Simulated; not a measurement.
# Sc2As2Rh3Na, r2SCAN: a self-consistent calculation at fixed positions

Program: an electronic-structure code (development build), plane waves with its own PAW datasets. The cell is a stack of two films. It was generated, and needn't be a real material.

## Input

Lengths are in Å, energies in eV and positions fractional. Keys for the starting density, mixing and convergence are left out.

```yaml
crystal:
  lattice:
    - [3.903427, -0.006791, -0.000104]
    - [0.006791, -3.957901, 0.03441]
    - [-0.000263, -0.086546, 9.958366]
  atoms:
    - { symbol: Sc, position: [0.194026, 0.435437, 0.144774] }
    - { symbol: Sc, position: [0.674591, 0.950525, 0.409595] }
    - { symbol: As, position: [0.697351, 0.922862, 0.1315] }
    - { symbol: As, position: [0.200718, 0.397011, 0.420445] }
    - { symbol: Rh, position: [0.633057, 0.067371, 0.65934] }
    - { symbol: Rh, position: [0.66836, 0.580818, 0.873976] }
    - { symbol: Rh, position: [0.159739, 0.090306, 0.878047] }
    - { symbol: Na, position: [0.144515, 0.580296, 0.662267] }
kpoints:
  mp_grid: { grid: [5, 5, 2], shift: [0.0, 0.0, 0.5] }
magnetization:
  spin_polarized: false
scf:
  occupations: { method: fermi_dirac }
  lower_state_search: "off"
hamiltonian:
  pseudopotentials: { kind: paw }
  xc: r2scan
basis:
  ecutwfc: 500
```

## Result

- Free energy: -34747.3356 eV per cell, -4343.4170 eV per atom (its zero depends on the PAW datasets)
- Energy extrapolated to zero smearing: -34747.2146 eV per cell
- Valence electrons: 112
- k-points at the start of the run: 25
- Spin: not polarised

Electrons near each atom are the smooth valence density's integral over a sphere (radii in Å: Sc 1.40, As 1.40, Rh 1.40, Na 1.40). The spheres may overlap, only waves up to 11 Å⁻¹ are summed, and the values aren't ionic charges.

| Atom | Electrons |
|---|---|
| Sc 1 | 9.43 |
| Sc 2 | 9.60 |
| As 3 | 14.16 |
| As 4 | 14.27 |
| Rh 5 | 16.10 |
| Rh 6 | 16.00 |
| Rh 7 | 16.00 |
| Na 8 | 8.66 |

Long-wave Fourier components of the smooth valence density, as its integral over the cell times exp(-iG·r), in electrons:

| h k l | d, Å | Re | Im |
|---|---|---|---|
| 0 0 1 | 9.957 | 4.56 | 12.8 |
| 0 0 2 | 4.979 | -1.80 | 6.00 |
| 0 1 0 | 3.957 | 6.21 | -4.74 |
| 1 0 0 | 3.903 | -4.58 | 3.59 |
| 0 1 1 | 3.700 | 3.03 | 8.55 |
| 0 1 -1 | 3.656 | 0.76 | 4.16 |
| 1 0 -1 | 3.634 | 4.02 | 7.19 |
| 1 0 1 | 3.634 | -1.01 | 3.12 |
| 0 0 3 | 3.319 | -12.2 | -8.07 |
| 0 1 2 | 3.124 | 2.99 | -11.3 |
| 0 1 -2 | 3.072 | -7.39 | 6.71 |
| 1 0 -2 | 3.072 | -7.66 | -8.36 |
| 1 0 2 | 3.072 | 11.0 | 0.98 |
| 1 1 0 | 2.784 | -27.1 | 16.4 |

This state isn't known to be the ground state.
